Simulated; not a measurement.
# Br6Sc2, PBE: a self-consistent calculation at fixed positions

Program: an electronic-structure code (development build), plane waves with its own PAW datasets. The cell is a known structure type with other elements put in, then strained and with its atoms displaced. It was generated, and needn't be a real material.

## Input

Lengths are in Å, energies in eV and positions fractional. Keys for the starting density, mixing and convergence are left out.

```yaml
crystal:
  lattice:
    - [3.763741, 6.694298, -0.174643]
    - [-3.858441, 6.748973, -0.127634]
    - [-0.026198, -0.097258, 4.323056]
  atoms:
    - { symbol: Br, position: [0.281616, 0.073771, 0.238434] }
    - { symbol: Br, position: [0.876154, 0.384808, 0.757647] }
    - { symbol: Br, position: [0.62701, 0.281791, 0.23323] }
    - { symbol: Br, position: [0.681687, 0.874887, 0.782153] }
    - { symbol: Br, position: [0.076336, 0.600475, 0.288529] }
    - { symbol: Br, position: [0.418956, 0.662182, 0.726717] }
    - { symbol: Sc, position: [0.650453, 0.691595, 0.28852] }
    - { symbol: Sc, position: [0.343673, 0.313136, 0.702864] }
kpoints:
  mp_grid: { grid: [3, 3, 4], shift: [0.5, 0.5, 0.5] }
magnetization:
  spin_polarized: false
scf:
  occupations: { method: fermi_dirac, width: 0.0124 }
  lower_state_search: "off"
hamiltonian:
  pseudopotentials: { kind: paw }
  xc: pbe
basis:
  ecutwfc: 420
```

## Result

- Free energy: -20981.5011 eV per cell, -2622.6876 eV per atom (its zero depends on the PAW datasets)
- Energy extrapolated to zero smearing: -20981.5011 eV per cell
- Valence electrons: 64
- k-points at the start of the run: 18
- Spin: not polarised

Electrons near each atom are the smooth valence density's integral over a sphere (radii in Å: Br 1.40, Sc 1.40). The spheres may overlap, only waves up to 11 Å⁻¹ are summed, and the values aren't ionic charges.

| Atom | Electrons |
|---|---|
| Br 1 | 6.05 |
| Br 2 | 6.06 |
| Br 3 | 6.04 |
| Br 4 | 6.15 |
| Br 5 | 6.06 |
| Br 6 | 6.11 |
| Sc 7 | 9.32 |
| Sc 8 | 9.13 |

Long-wave Fourier components of the smooth valence density, as its integral over the cell times exp(-iG·r), in electrons:

| h k l | d, Å | Re | Im |
|---|---|---|---|
| 1 1 0 | 6.716 | -12.3 | -2.97 |
| 0 1 0 | 6.670 | -10.9 | 0.46 |
| 1 0 0 | 6.587 | -14.0 | 2.14 |
| 0 0 1 | 4.319 | -4.10 | -0.09 |
| 1 2 0 | 3.885 | 5.31 | -4.15 |
| 2 1 0 | 3.836 | 7.11 | 1.22 |
| 1 -1 0 | 3.811 | 6.59 | 0.19 |
| 1 1 -1 | 3.710 | 6.05 | -1.18 |
| 1 0 -1 | 3.668 | -2.88 | 3.65 |
| 0 1 -1 | 3.644 | -2.98 | 1.21 |
| 0 1 1 | 3.607 | 9.07 | -2.79 |
| 1 1 1 | 3.561 | -3.15 | -0.35 |
| 1 0 1 | 3.559 | 5.50 | 0.23 |
| 2 2 0 | 3.358 | -5.76 | -0.80 |

This state isn't known to be the ground state.
